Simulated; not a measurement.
# Cl12Os4, r2SCAN: a self-consistent calculation at fixed positions

Program: an electronic-structure code (development build), plane waves with its own PAW datasets. The cell is a known structure type with other elements put in, at an estimated volume. It was generated, and needn't be a real material.

## Input

Lengths are in Å, energies in eV and positions fractional. Keys for the starting density, mixing and convergence are left out.

```yaml
crystal:
  lattice:
    - [-3.51395942, 4.95999154, 0.0]
    - [3.51395942, 0.0, 10.52671038]
    - [3.51395942, 4.95999154, 0.0]
  atoms:
    - { symbol: Cl, position: [0.2784, 0.0746, 0.4476] }
    - { symbol: Cl, position: [0.7962, 0.0746, 0.9778] }
    - { symbol: Cl, position: [0.9778, 0.4254, 0.7962] }
    - { symbol: Cl, position: [0.4476, 0.4254, 0.2784] }
    - { symbol: Cl, position: [0.7216, 0.9254, 0.5524] }
    - { symbol: Cl, position: [0.2038, 0.9254, 0.0222] }
    - { symbol: Cl, position: [0.0222, 0.5746, 0.2038] }
    - { symbol: Cl, position: [0.5524, 0.5746, 0.7216] }
    - { symbol: Os, position: [0.04164, 0.08328, 0.20836] }
    - { symbol: Os, position: [0.20836, 0.41672, 0.04164] }
    - { symbol: Os, position: [0.95836, 0.91672, 0.79164] }
    - { symbol: Os, position: [0.79164, 0.58328, 0.95836] }
    - { symbol: Cl, position: [0.3445, 0.25, 0.9055] }
    - { symbol: Cl, position: [0.9055, 0.25, 0.3445] }
    - { symbol: Cl, position: [0.6555, 0.75, 0.0945] }
    - { symbol: Cl, position: [0.0945, 0.75, 0.6555] }
kpoints:
  mp_grid: { grid: [3, 2, 3], shift: [0.5, 0.0, 0.5] }
magnetization:
  spin_polarized: false
scf:
  occupations: { method: fermi_dirac, width: 0.1092 }
  lower_state_search: "off"
hamiltonian:
  pseudopotentials: { kind: paw }
  xc: r2scan
basis:
  ecutwfc: 500
```

## Result

- Free energy: -58600.4960 eV per cell, -3662.5310 eV per atom (its zero depends on the PAW datasets)
- Energy extrapolated to zero smearing: -58600.1557 eV per cell
- Valence electrons: 148
- k-points at the start of the run: 8
- Spin: not polarised

Electrons near each atom are the smooth valence density's integral over a sphere (radii in Å: Cl 1.28, Os 1.40). The spheres may overlap, only waves up to 11 Å⁻¹ are summed, and the values aren't ionic charges.

| Atom | Electrons |
|---|---|
| Cl 1 | 6.29 |
| Cl 2 | 6.29 |
| Cl 3 | 6.29 |
| Cl 4 | 6.29 |
| Cl 5 | 6.29 |
| Cl 6 | 6.29 |
| Cl 7 | 6.29 |
| Cl 8 | 6.29 |
| Os 9 | 14.87 |
| Os 10 | 14.87 |
| Os 11 | 14.87 |
| Os 12 | 14.87 |
| Cl 13 | 6.34 |
| Cl 14 | 6.34 |
| Cl 15 | 6.34 |
| Cl 16 | 6.34 |

Long-wave Fourier components of the smooth valence density, as its integral over the cell times exp(-iG·r), in electrons:

| h k l | d, Å | Re | Im |
|---|---|---|---|
| 0 0 1 | 5.533 | 37.2 | 0.00 |
| 0 1 1 | 5.533 | -37.2 | 0.00 |
| 1 0 0 | 5.533 | 37.2 | 0.00 |
| 1 -1 0 | 5.533 | 37.2 | 0.00 |
| 0 2 0 | 5.263 | 30.0 | 0.00 |
| 1 1 1 | 4.487 | -26.2 | 0.00 |
| 1 -1 1 | 4.487 | 26.2 | 0.00 |
| 0 1 -1 | 4.441 | 3.06 | 0.00 |
| 0 2 1 | 4.441 | -3.06 | 0.00 |
| 1 1 0 | 4.441 | -3.06 | 0.00 |
| 1 -2 0 | 4.441 | -3.06 | 0.00 |
| 0 2 -1 | 3.394 | 24.2 | 0.00 |
| 0 3 1 | 3.394 | -24.2 | 0.00 |
| 1 2 0 | 3.394 | 24.2 | 0.00 |

This state isn't known to be the ground state.
